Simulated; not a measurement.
# Sr2F2Cr2, r2SCAN +U: a self-consistent calculation at fixed positions

Program: an electronic-structure code (development build), plane waves with its own PAW datasets. The cell is a known structure type with other elements put in, then strained and with its atoms displaced. It was generated, and needn't be a real material.

## Input

Lengths are in Å, energies in eV and positions fractional. Keys for the starting density, mixing and convergence are left out.

```yaml
crystal:
  lattice:
    - [3.833963, -0.004684, -0.018357]
    - [-0.004684, 3.854429, -0.041084]
    - [-0.030957, -0.069283, 6.323493]
  atoms:
    - { symbol: Sr, position: [0.238819, 0.250492, 0.144951] }
    - { symbol: Sr, position: [0.762694, 0.710558, 0.820154] }
    - { symbol: F, position: [0.758228, 0.236777, 0.004689] }
    - { symbol: F, position: [0.257998, 0.772324, 0.011562] }
    - { symbol: Cr, position: [0.240758, 0.271185, 0.643356], spin: 3.0 }
    - { symbol: Cr, position: [0.681003, 0.766564, 0.322115], spin: 3.0 }
kpoints:
  mp_grid: { grid: [5, 5, 3], shift: [0.0, 0.0, 0.0] }
magnetization:
  spin_polarized: true
scf:
  occupations: { method: tetrahedron }
  lower_state_search: full
hamiltonian:
  pseudopotentials: { kind: paw }
  xc: r2scan
  hubbard: { projectors: atomic, sites: [{ species: Cr, l: d, u_eff: 1.57 }] }
basis:
  ecutwfc: 500
```

## Result

- Free energy: -15491.7504 eV per cell, -2581.9584 eV per atom (its zero depends on the PAW datasets)
- Valence electrons: 62
- k-points at the start of the run: 38
- Spin: collinear
- Total spin moment of the cell: about -0.3 μB

Electrons near each atom are the smooth valence density's integral over a sphere (radii in Å: Sr 1.40, F 0.96, Cr 1.40). The spheres may overlap, only waves up to 11 Å⁻¹ are summed, and the values aren't ionic charges. The spin moments are the program's own, from other spheres that don't overlap.

| Atom | Electrons | Spin moment, μB |
|---|---|---|
| Sr 1 | 8.79 | 0.04 |
| Sr 2 | 8.48 | -0.09 |
| F 3 | 6.91 | -0.01 |
| F 4 | 6.91 | 0.00 |
| Cr 5 | 13.11 | -4.28 |
| Cr 6 | 13.09 | 4.11 |

Long-wave Fourier components of the smooth valence density, as its integral over the cell times exp(-iG·r), in electrons:

| h k l | d, Å | Re | Im |
|---|---|---|---|
| 0 0 1 | 6.322 | 8.09 | -1.20 |
| 0 1 0 | 3.854 | -0.48 | -0.24 |
| 1 0 0 | 3.834 | -2.98 | -1.03 |
| 0 1 -1 | 3.323 | -7.22 | 3.82 |
| 1 0 -1 | 3.292 | -5.09 | -3.09 |
| 1 0 1 | 3.264 | 8.88 | 5.47 |
| 0 1 1 | 3.259 | 9.39 | -2.50 |
| 0 0 2 | 3.161 | -1.41 | -3.86 |
| 1 -1 0 | 2.721 | 13.9 | 5.37 |
| 1 1 0 | 2.714 | -15.0 | -3.94 |
| 1 1 -1 | 2.514 | 17.1 | -0.12 |
| 1 -1 1 | 2.507 | -10.3 | -2.22 |
| 1 -1 -1 | 2.492 | -17.9 | -3.62 |
| 1 1 1 | 2.474 | 11.7 | -0.68 |

This state isn't known to be the ground state.
